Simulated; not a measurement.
# Mg2F4, r2SCAN: a self-consistent calculation at fixed positions

Program: an electronic-structure code (development build), plane waves with its own PAW datasets. The cell is strained, with displaced atoms. It was generated, and needn't be a real material.

## Input

Lengths are in Å, energies in eV and positions fractional. Keys for the starting density, mixing and convergence are left out.

```yaml
crystal:
  lattice:
    - [4.756296, -0.028248, -0.037854]
    - [-0.028248, 4.690706, -0.052434]
    - [-0.02498, -0.034601, 3.110476]
  atoms:
    - { symbol: Mg, position: [0.986077, 0.009284, 0.01239] }
    - { symbol: Mg, position: [0.519278, 0.485876, 0.50114] }
    - { symbol: F, position: [0.294053, 0.290866, 0.016448] }
    - { symbol: F, position: [0.188213, 0.789409, 0.495689] }
    - { symbol: F, position: [0.6963, 0.692287, 0.980977] }
    - { symbol: F, position: [0.780916, 0.204242, 0.502257] }
kpoints:
  mp_grid: { grid: [4, 4, 6], shift: [0.5, 0.0, 0.0] }
magnetization:
  spin_polarized: false
scf:
  occupations: { method: fermi_dirac }
  lower_state_search: "off"
hamiltonian:
  pseudopotentials: { kind: paw }
  xc: r2scan
basis:
  ecutwfc: 500
```

## Result

- Free energy: -7102.8816 eV per cell, -1183.8136 eV per atom (its zero depends on the PAW datasets)
- Energy extrapolated to zero smearing: -7102.8816 eV per cell
- Valence electrons: 48
- k-points at the start of the run: 48
- Spin: not polarised

Electrons near each atom are the smooth valence density's integral over a sphere (radii in Å: Mg 1.40, F 0.96). The spheres may overlap, only waves up to 11 Å⁻¹ are summed, and the values aren't ionic charges.

| Atom | Electrons |
|---|---|
| Mg 1 | 9.53 |
| Mg 2 | 9.83 |
| F 3 | 6.79 |
| F 4 | 6.77 |
| F 5 | 6.80 |
| F 6 | 6.82 |

Long-wave Fourier components of the smooth valence density, as its integral over the cell times exp(-iG·r), in electrons:

| h k l | d, Å | Re | Im |
|---|---|---|---|
| 1 0 0 | 4.756 | -0.19 | 1.90 |
| 0 1 0 | 4.690 | -0.51 | -1.31 |
| 1 -1 0 | 3.360 | 16.3 | -1.54 |
| 1 1 0 | 3.319 | 16.7 | 0.54 |
| 0 0 1 | 3.110 | -0.09 | -0.49 |
| 1 0 -1 | 2.622 | 8.50 | 0.03 |
| 0 1 -1 | 2.619 | 8.40 | 0.67 |
| 1 0 1 | 2.583 | 5.97 | -1.29 |
| 0 1 1 | 2.565 | 6.54 | -0.66 |
| 2 0 0 | 2.378 | -3.04 | -2.44 |
| 0 2 0 | 2.345 | -3.11 | -0.75 |
| 1 1 -1 | 2.301 | -17.4 | -0.80 |
| 1 -1 1 | 2.287 | 17.0 | 2.30 |
| 1 -1 -1 | 2.277 | 17.0 | 2.93 |

This state isn't known to be the ground state.
